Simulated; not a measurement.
# Sr3Cd6Sb6, r2SCAN: a self-consistent calculation at fixed positions

Program: an electronic-structure code (development build), plane waves with its own PAW datasets. The cell is a slab in vacuum. It was generated, and needn't be a real material.

## Input

Lengths are in Å, energies in eV and positions fractional. Keys for the starting density, mixing and convergence are left out.

```yaml
crystal:
  lattice:
    - [4.721212, 0.0, 0.0]
    - [0.051336, -7.846042, 0.0]
    - [0.0, 0.0, 21.156145]
  atoms:
    - { symbol: Sr, position: [0.220608, 0.990325, 0.088653] }
    - { symbol: Sr, position: [0.738452, 0.014858, 0.290751] }
    - { symbol: Sr, position: [0.303216, 0.970811, 0.477159] }
    - { symbol: Cd, position: [0.702892, 0.656021, 0.155121] }
    - { symbol: Cd, position: [0.256825, 0.595309, 0.341951] }
    - { symbol: Cd, position: [0.744691, 0.614864, 0.551341] }
    - { symbol: Cd, position: [0.761633, 0.365228, 0.034291] }
    - { symbol: Cd, position: [0.28755, 0.343707, 0.214845] }
    - { symbol: Cd, position: [0.721086, 0.342071, 0.419441] }
    - { symbol: Sb, position: [0.765806, 0.250159, 0.160778] }
    - { symbol: Sb, position: [0.23537, 0.257536, 0.354287] }
    - { symbol: Sb, position: [0.753091, 0.232101, 0.556043] }
    - { symbol: Sb, position: [0.724824, 0.733306, 0.02784] }
    - { symbol: Sb, position: [0.233705, 0.755519, 0.213944] }
    - { symbol: Sb, position: [0.773629, 0.744421, 0.428412] }
kpoints:
  mp_grid: { grid: [4, 3, 1], shift: [0.0, 0.5, 0.0] }
magnetization:
  spin_polarized: false
scf:
  occupations: { method: fermi_dirac }
  lower_state_search: "off"
hamiltonian:
  pseudopotentials: { kind: paw }
  xc: r2scan
basis:
  ecutwfc: 500
```

## Result

- Free energy: -99273.0786 eV per cell, -6618.2052 eV per atom (its zero depends on the PAW datasets)
- Energy extrapolated to zero smearing: -99272.9883 eV per cell
- Valence electrons: 240
- k-points at the start of the run: 7
- Spin: not polarised

Electrons near each atom are the smooth valence density's integral over a sphere (radii in Å: Sr 1.40, Cd 1.40, Sb 1.40). The spheres may overlap, only waves up to 11 Å⁻¹ are summed, and the values aren't ionic charges.

| Atom | Electrons |
|---|---|
| Sr 1 | 7.99 |
| Sr 2 | 7.99 |
| Sr 3 | 8.02 |
| Cd 4 | 18.79 |
| Cd 5 | 18.67 |
| Cd 6 | 18.61 |
| Cd 7 | 18.63 |
| Cd 8 | 18.74 |
| Cd 9 | 18.70 |
| Sb 10 | 13.28 |
| Sb 11 | 13.29 |
| Sb 12 | 12.97 |
| Sb 13 | 13.08 |
| Sb 14 | 13.23 |
| Sb 15 | 13.21 |

Long-wave Fourier components of the smooth valence density, as its integral over the cell times exp(-iG·r), in electrons:

| h k l | d, Å | Re | Im |
|---|---|---|---|
| 0 0 1 | 21.156 | -26.4 | -118 |
| 0 0 2 | 10.578 | 26.1 | -21.2 |
| 0 1 0 | 7.846 | -47.9 | -5.43 |
| 0 1 1 | 7.356 | 1.06 | 27.0 |
| 0 1 -1 | 7.356 | 9.38 | -16.5 |
| 0 0 3 | 7.052 | -17.9 | -16.9 |
| 0 1 2 | 6.302 | 0.31 | 5.36 |
| 0 1 -2 | 6.302 | -9.96 | 1.14 |
| 0 0 4 | 5.289 | -1.50 | -4.32 |
| 0 1 3 | 5.245 | -5.55 | -5.80 |
| 0 1 -3 | 5.245 | -4.06 | -6.43 |
| 1 0 0 | 4.721 | -9.73 | 50.1 |
| 1 0 1 | 4.608 | -14.8 | 6.45 |
| 1 0 -1 | 4.608 | 17.1 | -5.84 |

This state isn't known to be the ground state.
